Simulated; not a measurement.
# Ce4N2Cl6, PBE: a self-consistent calculation at fixed positions

Program: an electronic-structure code (development build), plane waves with its own PAW datasets. The cell is disordered. It was generated, and needn't be a real material.

## Input

Lengths are in Å, energies in eV and positions fractional. Keys for the starting density, mixing and convergence are left out.

```yaml
crystal:
  lattice:
    - [6.759432, 1.426313, 0.875285]
    - [-0.597786, 6.973827, -0.158307]
    - [-0.343842, -0.054079, 6.78356]
  atoms:
    - { symbol: Ce, position: [0.595479, 0.238859, 0.056913] }
    - { symbol: Ce, position: [0.097143, 0.115036, 0.216679] }
    - { symbol: Ce, position: [0.031806, 0.619602, 0.988424] }
    - { symbol: Ce, position: [0.28607, 0.549994, 0.468212] }
    - { symbol: "N", position: [0.461994, 0.889155, 0.315627] }
    - { symbol: "N", position: [0.868839, 0.737149, 0.610664] }
    - { symbol: Cl, position: [0.109969, 0.970297, 0.649101] }
    - { symbol: Cl, position: [0.573475, 0.689708, 0.049596] }
    - { symbol: Cl, position: [0.401893, 0.918704, 0.834203] }
    - { symbol: Cl, position: [0.729847, 0.593968, 0.356901] }
    - { symbol: Cl, position: [0.517647, 0.165389, 0.608714] }
    - { symbol: Cl, position: [0.663223, 0.5176, 0.708481] }
kpoints:
  mp_grid: { grid: [3, 3, 3], shift: [0.5, 0.5, 0.5] }
magnetization:
  spin_polarized: false
scf:
  occupations: { method: fermi_dirac }
  lower_state_search: "off"
hamiltonian:
  pseudopotentials: { kind: paw }
  xc: pbe
basis:
  ecutwfc: 420
```

## Result

- Free energy: -33543.2395 eV per cell, -2795.2700 eV per atom (its zero depends on the PAW datasets)
- Energy extrapolated to zero smearing: -33542.5293 eV per cell
- Valence electrons: 100
- k-points at the start of the run: 14
- Spin: not polarised

Electrons near each atom are the smooth valence density's integral over a sphere (radii in Å: Ce 1.40, N 1.02, Cl 1.28). The spheres may overlap, only waves up to 11 Å⁻¹ are summed, and the values aren't ionic charges.

| Atom | Electrons |
|---|---|
| Ce 1 | 9.20 |
| Ce 2 | 9.24 |
| Ce 3 | 9.22 |
| Ce 4 | 9.19 |
| N 5 | 4.31 |
| N 6 | 4.29 |
| Cl 7 | 6.16 |
| Cl 8 | 6.19 |
| Cl 9 | 6.24 |
| Cl 10 | 6.18 |
| Cl 11 | 6.16 |
| Cl 12 | 6.21 |

Long-wave Fourier components of the smooth valence density, as its integral over the cell times exp(-iG·r), in electrons:

| h k l | d, Å | Re | Im |
|---|---|---|---|
| 0 1 0 | 6.948 | -3.92 | 9.90 |
| 1 0 0 | 6.893 | -10.1 | -1.77 |
| 0 0 1 | 6.769 | 0.68 | -1.85 |
| 1 1 0 | 5.218 | -1.07 | -6.02 |
| 1 0 1 | 5.031 | -1.64 | 3.00 |
| 0 1 -1 | 4.936 | 6.45 | -3.90 |
| 0 1 1 | 4.765 | -3.31 | -2.03 |
| 1 0 -1 | 4.651 | 2.15 | 6.37 |
| 1 -1 0 | 4.622 | 0.25 | -16.3 |
| 1 1 1 | 4.200 | -8.23 | -1.15 |
| 1 1 -1 | 4.069 | 4.02 | -2.56 |
| 1 -1 1 | 3.960 | 2.21 | -6.33 |
| 1 -1 -1 | 3.689 | -19.6 | 2.27 |
| 0 2 0 | 3.474 | 3.80 | -18.1 |

This state isn't known to be the ground state.
